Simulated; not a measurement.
# O8Cr2Pb2, r2SCAN: a self-consistent calculation at fixed positions

Program: an electronic-structure code (development build), plane waves with its own PAW datasets. The cell is a known structure type with other elements put in, then strained and with its atoms displaced. It was generated, and needn't be a real material.

## Input

Lengths are in Å, energies in eV and positions fractional. Keys for the starting density, mixing and convergence are left out.

```yaml
crystal:
  lattice:
    - [5.229032, 3.231368, 0.063027]
    - [5.154504, -3.109076, 0.172457]
    - [0.061787, 0.090631, -4.993137]
  atoms:
    - { symbol: O, position: [0.117066, 0.129148, 0.252307] }
    - { symbol: O, position: [0.875627, 0.872965, 0.768682] }
    - { symbol: Cr, position: [0.253469, 0.245772, 0.512555] }
    - { symbol: Cr, position: [0.739976, 0.709024, 0.535195] }
    - { symbol: O, position: [0.339149, 0.9435, 0.744774] }
    - { symbol: O, position: [0.076332, 0.597141, 0.28988] }
    - { symbol: O, position: [0.623476, 0.079171, 0.291368] }
    - { symbol: O, position: [0.943174, 0.360791, 0.723583] }
    - { symbol: O, position: [0.423705, 0.444302, 0.750799] }
    - { symbol: O, position: [0.59133, 0.601071, 0.228651] }
    - { symbol: Pb, position: [0.809059, 0.205067, 0.927765] }
    - { symbol: Pb, position: [0.223349, 0.793561, 0.965027] }
kpoints:
  mp_grid: { grid: [4, 4, 4], shift: [0.5, 0.0, 0.0] }
magnetization:
  spin_polarized: false
scf:
  occupations: { method: gaussian, width: 0.0927 }
  lower_state_search: "off"
hamiltonian:
  pseudopotentials: { kind: paw }
  xc: r2scan
basis:
  ecutwfc: 500
```

## Result

- Free energy: -35139.6807 eV per cell, -2928.3067 eV per atom (its zero depends on the PAW datasets)
- Energy extrapolated to zero smearing: -35139.6531 eV per cell
- Valence electrons: 104
- k-points at the start of the run: 32
- Spin: not polarised

Electrons near each atom are the smooth valence density's integral over a sphere (radii in Å: O 0.95, Cr 1.40, Pb 1.40). The spheres may overlap, only waves up to 11 Å⁻¹ are summed, and the values aren't ionic charges.

| Atom | Electrons |
|---|---|
| O 1 | 5.60 |
| O 2 | 5.73 |
| Cr 3 | 13.43 |
| Cr 4 | 13.08 |
| O 5 | 5.82 |
| O 6 | 5.44 |
| O 7 | 5.41 |
| O 8 | 5.81 |
| O 9 | 5.58 |
| O 10 | 5.47 |
| Pb 11 | 12.48 |
| Pb 12 | 12.57 |

Long-wave Fourier components of the smooth valence density, as its integral over the cell times exp(-iG·r), in electrons:

| h k l | d, Å | Re | Im |
|---|---|---|---|
| 1 0 0 | 5.466 | 6.46 | -1.43 |
| 0 1 0 | 5.353 | 3.26 | -0.79 |
| 1 1 0 | 5.192 | -2.77 | -7.24 |
| 0 0 1 | 4.991 | -5.50 | 10.5 |
| 1 0 1 | 3.733 | 2.83 | 1.69 |
| 0 1 -1 | 3.717 | 6.43 | 0.90 |
| 1 0 -1 | 3.640 | 5.31 | -2.73 |
| 1 1 -1 | 3.618 | 35.5 | -4.92 |
| 0 1 1 | 3.587 | 7.25 | 4.05 |
| 1 1 1 | 3.579 | 38.2 | 5.49 |
| 1 -1 0 | 3.168 | 7.18 | 0.35 |
| 2 1 0 | 3.068 | -4.29 | -1.25 |
| 1 2 0 | 3.008 | 0.64 | 0.52 |
| 2 0 0 | 2.733 | -20.0 | 0.38 |

This state isn't known to be the ground state.
